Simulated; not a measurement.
# LaCs3, a composed functional: a self-consistent calculation at fixed positions

Program: an electronic-structure code (development build), plane waves with its own PAW datasets. The cell is a known structure type with other elements put in, at an estimated volume. It was generated, and needn't be a real material.

## Input

Lengths are in Å, energies in eV and positions fractional. Keys for the starting density, mixing and convergence are left out.

```yaml
crystal:
  lattice:
    - [5.463921, 0.0, 0.0]
    - [0.0, 5.463921, 0.0]
    - [0.0, 0.0, 5.463921]
  atoms:
    - { symbol: La, position: [0.0, 0.0, 0.0] }
    - { symbol: Cs, position: [0.0, 0.5, 0.5] }
    - { symbol: Cs, position: [0.5, 0.0, 0.5] }
    - { symbol: Cs, position: [0.5, 0.5, 0.0] }
kpoints:
  mp_grid: { grid: [4, 4, 4], shift: [0.5, 0.5, 0.5] }
magnetization:
  spin_polarized: false
scf:
  occupations: { method: fermi_dirac, width: 0.0172 }
  lower_state_search: "off"
hamiltonian:
  pseudopotentials: { kind: paw }
  xc: { exchange: pbe, correlation: pbe }
basis:
  ecutwfc: 420
```

## Result

- Free energy: -23258.2271 eV per cell, -5814.5568 eV per atom (its zero depends on the PAW datasets)
- Energy extrapolated to zero smearing: -23258.2221 eV per cell
- Valence electrons: 38
- k-points at the start of the run: 4
- Spin: not polarised

Electrons near each atom are the smooth valence density's integral over a sphere (radii in Å: La 1.40, Cs 1.40). The spheres may overlap, only waves up to 11 Å⁻¹ are summed, and the values aren't ionic charges.

| Atom | Electrons |
|---|---|
| La 1 | 8.26 |
| Cs 2 | 6.74 |
| Cs 3 | 6.74 |
| Cs 4 | 6.74 |

Long-wave Fourier components of the smooth valence density, as its integral over the cell times exp(-iG·r), in electrons:

| h k l | d, Å | Re | Im |
|---|---|---|---|
| 0 0 1 | 5.464 | 1.76 | 0.00 |
| 0 1 0 | 5.464 | 1.76 | 0.00 |
| 1 0 0 | 5.464 | 1.76 | 0.00 |
| 0 1 1 | 3.864 | 1.11 | 0.00 |
| 0 1 -1 | 3.864 | 1.11 | 0.00 |
| 1 0 1 | 3.864 | 1.11 | 0.00 |
| 1 0 -1 | 3.864 | 1.11 | 0.00 |
| 1 1 0 | 3.864 | 1.11 | 0.00 |
| 1 -1 0 | 3.864 | 1.11 | 0.00 |
| 1 1 1 | 3.155 | 13.9 | 0.00 |
| 1 1 -1 | 3.155 | 13.9 | 0.00 |
| 1 -1 1 | 3.155 | 13.9 | 0.00 |
| 1 -1 -1 | 3.155 | 13.9 | 0.00 |
| 0 0 2 | 2.732 | 10.5 | 0.00 |

This state isn't known to be the ground state.
